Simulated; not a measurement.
# SmAu2In, a composed functional: a self-consistent calculation at fixed positions

Program: an electronic-structure code (development build), plane waves with its own PAW datasets. The cell is a known structure type with other elements put in, then strained and with its atoms displaced. It was generated, and needn't be a real material.

## Input

Lengths are in Å, energies in eV and positions fractional. Keys for the starting density, mixing and convergence are left out.

```yaml
crystal:
  lattice:
    - [-0.096927, 3.416332, 3.466712]
    - [3.484795, -0.106126, 3.475911]
    - [3.432171, 3.372906, -0.053502]
  atoms:
    - { symbol: Sm, position: [0.4741, 0.537003, 0.445163] }
    - { symbol: Au, position: [0.27781, 0.229979, 0.25513] }
    - { symbol: Au, position: [0.783688, 0.796868, 0.706287] }
    - { symbol: In, position: [0.977367, 0.984094, 0.014122] }
kpoints:
  mp_grid: { grid: [5, 5, 5], shift: [0.0, 0.0, 0.0] }
magnetization:
  spin_polarized: false
scf:
  occupations: { method: fermi_dirac, width: 0.0198 }
  lower_state_search: standard
hamiltonian:
  pseudopotentials: { kind: paw }
  xc: { exchange: r2scan, correlation: pbe }
basis:
  ecutwfc: 500
```

## Result

- Free energy: -40189.2478 eV per cell, -10047.3120 eV per atom (its zero depends on the PAW datasets)
- Energy extrapolated to zero smearing: -40189.2433 eV per cell
- Valence electrons: 67
- k-points at the start of the run: 63
- Spin: not polarised

Electrons near each atom are the smooth valence density's integral over a sphere (radii in Å: Sm 1.40, Au 1.40, In 1.40). The spheres may overlap, only waves up to 11 Å⁻¹ are summed, and the values aren't ionic charges.

| Atom | Electrons |
|---|---|
| Sm 1 | 13.84 |
| Au 2 | 17.97 |
| Au 3 | 17.99 |
| In 4 | 11.51 |

Long-wave Fourier components of the smooth valence density, as its integral over the cell times exp(-iG·r), in electrons:

| h k l | d, Å | Re | Im |
|---|---|---|---|
| 0 1 0 | 4.088 | 4.63 | 3.00 |
| 1 0 0 | 4.072 | -1.08 | -0.59 |
| 0 0 1 | 4.005 | -5.37 | -5.07 |
| 1 1 1 | 3.924 | -3.38 | -1.21 |
| 0 1 1 | 3.504 | -8.05 | 0.24 |
| 1 1 0 | 3.497 | -6.64 | 8.45 |
| 1 0 1 | 3.445 | -8.94 | 7.14 |
| 1 -1 0 | 2.511 | 31.9 | 0.89 |
| 1 0 -1 | 2.492 | 31.2 | -5.77 |
| 0 1 -1 | 2.477 | 29.6 | -6.31 |
| 1 2 1 | 2.459 | 30.7 | -2.54 |
| 2 1 1 | 2.432 | 29.6 | -1.78 |
| 1 1 2 | 2.405 | 30.0 | 3.63 |
| 1 -1 -1 | 2.139 | 0.05 | 0.26 |

This state isn't known to be the ground state.
